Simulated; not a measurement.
# Se4In2Zn, a composed functional: a self-consistent calculation at fixed positions

Program: an electronic-structure code (development build), plane waves with its own PAW datasets. The cell matches entry 1537376 of the Crystallography Open Database, at 0.985 times its volume per atom.

## Input

Lengths are in Å, energies in eV and positions fractional. Keys for the starting density, mixing and convergence are left out.

```yaml
crystal:
  lattice:
    - [0.0, 5.681552, 0.0]
    - [5.681552, 0.0, 0.0]
    - [2.840776, 2.840776, -5.680558]
  atoms:
    - { symbol: Se, position: [0.35, 0.39, 0.74] }
    - { symbol: Se, position: [0.61, 0.09, 0.26] }
    - { symbol: Se, position: [0.91, 0.87, 0.74] }
    - { symbol: Se, position: [0.13, 0.65, 0.26] }
    - { symbol: In, position: [0.75, 0.25, 0.5] }
    - { symbol: Zn, position: [0.0, 0.0, 0.0] }
    - { symbol: In, position: [0.5, 0.5, 0.0] }
kpoints:
  mp_grid: { grid: [4, 4, 3], shift: [0.0, 0.0, 0.5] }
magnetization:
  spin_polarized: false
scf:
  occupations: { method: fermi_dirac }
  lower_state_search: "off"
hamiltonian:
  pseudopotentials: { kind: paw }
  xc: { exchange: rpw86, correlation: vwn5 }
basis:
  ecutwfc: 420
```

## Result

- Free energy: -36955.9821 eV per cell, -5279.4260 eV per atom (its zero depends on the PAW datasets)
- Energy extrapolated to zero smearing: -36955.9821 eV per cell
- Valence electrons: 102
- k-points at the start of the run: 26
- Spin: not polarised

Electrons near each atom are the smooth valence density's integral over a sphere (radii in Å: Se 1.40, In 1.40, Zn 1.40). The spheres may overlap, only waves up to 11 Å⁻¹ are summed, and the values aren't ionic charges.

| Atom | Electrons |
|---|---|
| Se 1 | 15.13 |
| Se 2 | 15.13 |
| Se 3 | 15.13 |
| Se 4 | 15.13 |
| In 5 | 11.57 |
| Zn 6 | 11.40 |
| In 7 | 11.56 |

Long-wave Fourier components of the smooth valence density, as its integral over the cell times exp(-iG·r), in electrons:

| h k l | d, Å | Re | Im |
|---|---|---|---|
| 0 0 1 | 5.681 | 7.01 | 0.00 |
| 0 1 0 | 5.082 | 2.35 | -5.25 |
| 0 1 1 | 5.082 | 2.35 | 5.25 |
| 1 0 0 | 5.082 | 2.35 | 5.25 |
| 1 0 1 | 5.082 | 2.35 | -5.25 |
| 1 1 1 | 4.018 | 8.89 | 0.00 |
| 1 -1 0 | 4.018 | 8.89 | 0.00 |
| 1 1 0 | 3.280 | 25.1 | 45.3 |
| 1 1 2 | 3.280 | 25.1 | -45.3 |
| 1 -1 1 | 3.280 | 25.1 | 45.3 |
| 1 -1 -1 | 3.280 | 25.1 | -45.3 |
| 0 1 2 | 3.151 | -1.33 | -11.3 |
| 0 1 -1 | 3.151 | -1.33 | 11.3 |
| 1 0 2 | 3.151 | -1.33 | 11.3 |

This state isn't known to be the ground state.
